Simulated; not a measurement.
# S4CrIn2, a composed functional: a self-consistent calculation at fixed positions

Program: an electronic-structure code (development build), plane waves with its own PAW datasets. The cell is a known structure type with other elements put in, at an estimated volume. It was generated, and needn't be a real material.

## Input

Lengths are in Å, energies in eV and positions fractional. Keys for the starting density, mixing and convergence are left out.

```yaml
crystal:
  lattice:
    - [3.80765367, 0.0, 0.0]
    - [-1.90382733, 3.29752691, 0.0]
    - [-1.90382733, 1.09917597, 12.21745537]
  atoms:
    - { symbol: S, position: [0.459, 0.541, 0.377] }
    - { symbol: S, position: [0.294, 0.706, 0.882] }
    - { symbol: S, position: [0.872, 0.128, 0.616] }
    - { symbol: S, position: [0.04, 0.96, 0.12] }
    - { symbol: Cr, position: [0.396, 0.604, 0.188] }
    - { symbol: In, position: [0.166, 0.834, 0.498] }
    - { symbol: In, position: [0.937, 0.063, 0.811] }
kpoints:
  mp_grid: { grid: [6, 6, 2], shift: [0.5, 0.5, 0.0] }
magnetization:
  spin_polarized: false
scf:
  occupations: { method: fermi_dirac }
  lower_state_search: "off"
hamiltonian:
  pseudopotentials: { kind: paw }
  xc: { exchange: r2scan, correlation: pbesol }
basis:
  ecutwfc: 500
```

## Result

- Free energy: -18265.6749 eV per cell, -2609.3821 eV per atom (its zero depends on the PAW datasets)
- Energy extrapolated to zero smearing: -18265.6017 eV per cell
- Valence electrons: 64
- k-points at the start of the run: 24
- Spin: not polarised

Electrons near each atom are the smooth valence density's integral over a sphere (radii in Å: S 1.32, Cr 1.40, In 1.40). The spheres may overlap, only waves up to 11 Å⁻¹ are summed, and the values aren't ionic charges.

| Atom | Electrons |
|---|---|
| S 1 | 5.43 |
| S 2 | 5.57 |
| S 3 | 5.49 |
| S 4 | 5.45 |
| Cr 5 | 13.30 |
| In 6 | 11.38 |
| In 7 | 11.72 |

Long-wave Fourier components of the smooth valence density, as its integral over the cell times exp(-iG·r), in electrons:

| h k l | d, Å | Re | Im |
|---|---|---|---|
| 0 0 1 | 12.217 | -2.61 | -1.51 |
| 0 0 2 | 6.109 | -4.31 | -0.91 |
| 0 0 3 | 4.072 | -27.7 | 0.47 |
| 0 1 0 | 3.284 | 5.05 | 12.2 |
| 1 0 0 | 3.284 | 5.05 | -12.2 |
| 1 -1 -1 | 3.284 | 5.05 | 12.2 |
| 0 1 1 | 3.245 | 6.80 | 12.8 |
| 1 0 -1 | 3.245 | 6.80 | -12.8 |
| 1 -1 0 | 3.245 | 6.80 | 12.8 |
| 0 1 -1 | 3.103 | -10.9 | -16.5 |
| 1 0 1 | 3.103 | -10.9 | 16.5 |
| 1 -1 -2 | 3.103 | -10.8 | -16.5 |
| 0 0 4 | 3.054 | -2.79 | 1.82 |
| 0 1 2 | 3.007 | 5.55 | 6.99 |

This state isn't known to be the ground state.
